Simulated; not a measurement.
# O2VNa, PBEsol +U with spin-orbit coupling: a self-consistent calculation at fixed positions

Program: an electronic-structure code (development build), plane waves with its own PAW datasets. The cell is a known structure type with other elements put in, at an estimated volume. It was generated, and needn't be a real material.

## Input

Lengths are in Å, energies in eV and positions fractional. Keys for the starting density, mixing and convergence are left out.

```yaml
crystal:
  lattice:
    - [0.0, 2.879127, 0.0]
    - [2.682823, -1.439563, 0.0]
    - [-0.71207, -1.439563, -5.271017]
  atoms:
    - { symbol: O, position: [0.483, 0.761, 0.205] }
    - { symbol: O, position: [0.517, 0.239, 0.795] }
    - { symbol: V, position: [0.0, 0.0, 0.0], spin: 2, spin_axis: [-0.12923, -0.26125, -0.95658] }
    - { symbol: Na, position: [0.0, 0.5, 0.5] }
kpoints:
  mp_grid: { grid: [7, 7, 4], shift: [0.0, 0.0, 0.0] }
magnetization:
  noncollinear: true
  spin_orbit: true
scf:
  occupations: { method: fermi_dirac }
hamiltonian:
  pseudopotentials: { kind: paw_fr }
  xc: pbesol
  hubbard:
    projectors: all-electron-ortho-atomic
    sites: [{ species: V, l: d, u_eff: 6.86 }]
basis:
  ecutwfc: 420
```

## Result

- Free energy: -5482.0434 eV per cell, -1370.5108 eV per atom (its zero depends on the PAW datasets)
- Energy extrapolated to zero smearing: -5482.0434 eV per cell
- Valence electrons: 34
- k-points at the start of the run: 99
- Spin: spinor wavefunctions
- Total spin moment of the cell: about (-0.1, -2.0, -0.1) μB

Electrons near each atom are the smooth valence density's integral over a sphere (radii in Å: O 0.95, V 1.40, Na 1.40). The spheres may overlap, only waves up to 11 Å⁻¹ are summed, and the values aren't ionic charges. The spin moments are the program's own, under a smooth weight round each atom that overlaps its neighbours', so an atom can show some of a neighbour's spin and they needn't add up to the total.

| Atom | Electrons | Spin moment (x, y, z), μB |
|---|---|---|
| O 1 | 5.79 | -0.01, -0.21, -0.01 |
| O 2 | 5.79 | -0.01, -0.21, -0.01 |
| V 3 | 12.85 | -0.04, -1.74, -0.07 |
| Na 4 | 8.64 | 0.00, 0.00, 0.00 |

Eigenvalues of the Hubbard occupation matrices (spin and orbital together):

- V 3 3d: 0.06 0.06 0.09 0.12 0.16 0.21 0.23 0.30 1.00 1.00

Long-wave Fourier components of the smooth valence density, as its integral over the cell times exp(-iG·r), in electrons:

| h k l | d, Å | Re | Im |
|---|---|---|---|
| 0 0 1 | 5.271 | 6.01 | 0.00 |
| 0 1 0 | 2.659 | 1.71 | 0.00 |
| 0 0 2 | 2.635 | 6.78 | 0.00 |
| 0 1 -1 | 2.513 | 5.87 | 0.00 |
| 1 0 -1 | 2.498 | -0.38 | 0.00 |
| 1 -1 0 | 2.498 | -0.38 | 0.00 |
| 1 0 0 | 2.427 | 5.37 | 0.00 |
| 1 -1 -1 | 2.427 | 5.37 | 0.00 |
| 0 1 1 | 2.256 | 19.1 | 0.00 |
| 1 0 -2 | 2.119 | 17.6 | 0.00 |
| 1 -1 1 | 2.119 | 17.6 | 0.00 |
| 0 1 -2 | 2.011 | -3.18 | 0.00 |
| 1 0 1 | 1.995 | -1.89 | 0.00 |
| 1 -1 -2 | 1.995 | -1.89 | 0.00 |

This state isn't known to be the ground state.
